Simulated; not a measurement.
# Ti4Zr6Ga6, r2SCAN: a self-consistent calculation at fixed positions

Program: an electronic-structure code (development build), plane waves with its own PAW datasets. The cell is strained, with displaced atoms. It was generated, and needn't be a real material.

## Input

Lengths are in Å, energies in eV and positions fractional. Keys for the starting density, mixing and convergence are left out.

```yaml
crystal:
  lattice:
    - [8.402782, 0.29681, 0.029191]
    - [-3.944346, 6.808249, 0.096944]
    - [0.020302, 0.089577, 5.558034]
  atoms:
    - { symbol: Ti, position: [0.366357, 0.696903, 0.016846] }
    - { symbol: Ti, position: [0.666107, 0.303187, 0.496221] }
    - { symbol: Ti, position: [0.645844, 0.271824, 0.024007] }
    - { symbol: Ti, position: [0.26673, 0.650432, 0.594377] }
    - { symbol: Zr, position: [0.233591, 0.013238, 0.241261] }
    - { symbol: Zr, position: [0.200009, 0.19525, 0.799652] }
    - { symbol: Zr, position: [0.986583, 0.218113, 0.305332] }
    - { symbol: Zr, position: [0.759152, 0.991009, 0.738793] }
    - { symbol: Zr, position: [0.799695, 0.77172, 0.240304] }
    - { symbol: Zr, position: [0.994624, 0.76541, 0.716205] }
    - { symbol: Ga, position: [0.649886, 0.011884, 0.25478] }
    - { symbol: Ga, position: [0.618491, 0.603451, 0.760566] }
    - { symbol: Ga, position: [0.990247, 0.596941, 0.271848] }
    - { symbol: Ga, position: [0.394313, 0.006355, 0.739848] }
    - { symbol: Ga, position: [0.395734, 0.38938, 0.239881] }
    - { symbol: Ga, position: [0.003093, 0.334752, 0.746939] }
kpoints:
  mp_grid: { grid: [3, 3, 3], shift: [0.0, 0.0, 0.5] }
magnetization:
  spin_polarized: false
scf:
  occupations: { method: fermi_dirac, width: 0.0201 }
  lower_state_search: "off"
hamiltonian:
  pseudopotentials: { kind: paw }
  xc: r2scan
basis:
  ecutwfc: 500
```

## Result

- Free energy: -57931.6008 eV per cell, -3620.7251 eV per atom (its zero depends on the PAW datasets)
- Energy extrapolated to zero smearing: -57931.5905 eV per cell
- Valence electrons: 198
- k-points at the start of the run: 14
- Spin: not polarised

Electrons near each atom are the smooth valence density's integral over a sphere (radii in Å: Ti 1.40, Zr 1.40, Ga 1.40). The spheres may overlap, only waves up to 11 Å⁻¹ are summed, and the values aren't ionic charges.

| Atom | Electrons |
|---|---|
| Ti 1 | 10.66 |
| Ti 2 | 10.76 |
| Ti 3 | 10.80 |
| Ti 4 | 10.83 |
| Zr 5 | 9.99 |
| Zr 6 | 10.08 |
| Zr 7 | 10.08 |
| Zr 8 | 10.06 |
| Zr 9 | 9.99 |
| Zr 10 | 9.95 |
| Ga 11 | 12.49 |
| Ga 12 | 12.07 |
| Ga 13 | 12.25 |
| Ga 14 | 12.32 |
| Ga 15 | 12.11 |
| Ga 16 | 12.54 |

Long-wave Fourier components of the smooth valence density, as its integral over the cell times exp(-iG·r), in electrons:

| h k l | d, Å | Re | Im |
|---|---|---|---|
| 1 0 0 | 7.418 | -2.36 | 4.09 |
| 1 -1 0 | 6.959 | -9.96 | 1.57 |
| 0 1 0 | 6.941 | 3.00 | -6.87 |
| 0 0 1 | 5.556 | -1.74 | 2.88 |
| 1 0 1 | 4.494 | -4.61 | -3.68 |
| 0 1 1 | 4.406 | -1.99 | 1.94 |
| 1 0 -1 | 4.401 | -19.4 | -2.68 |
| 1 -1 -1 | 4.366 | 12.6 | 3.14 |
| 1 -1 1 | 4.318 | 0.91 | 0.81 |
| 0 1 -1 | 4.272 | 6.96 | -0.77 |
| 2 -1 0 | 4.193 | -3.80 | 3.98 |
| 1 1 0 | 4.181 | -2.48 | 5.37 |
| 1 -2 0 | 3.933 | -10.4 | -1.99 |
| 2 0 0 | 3.709 | -4.35 | -3.61 |

This state isn't known to be the ground state.
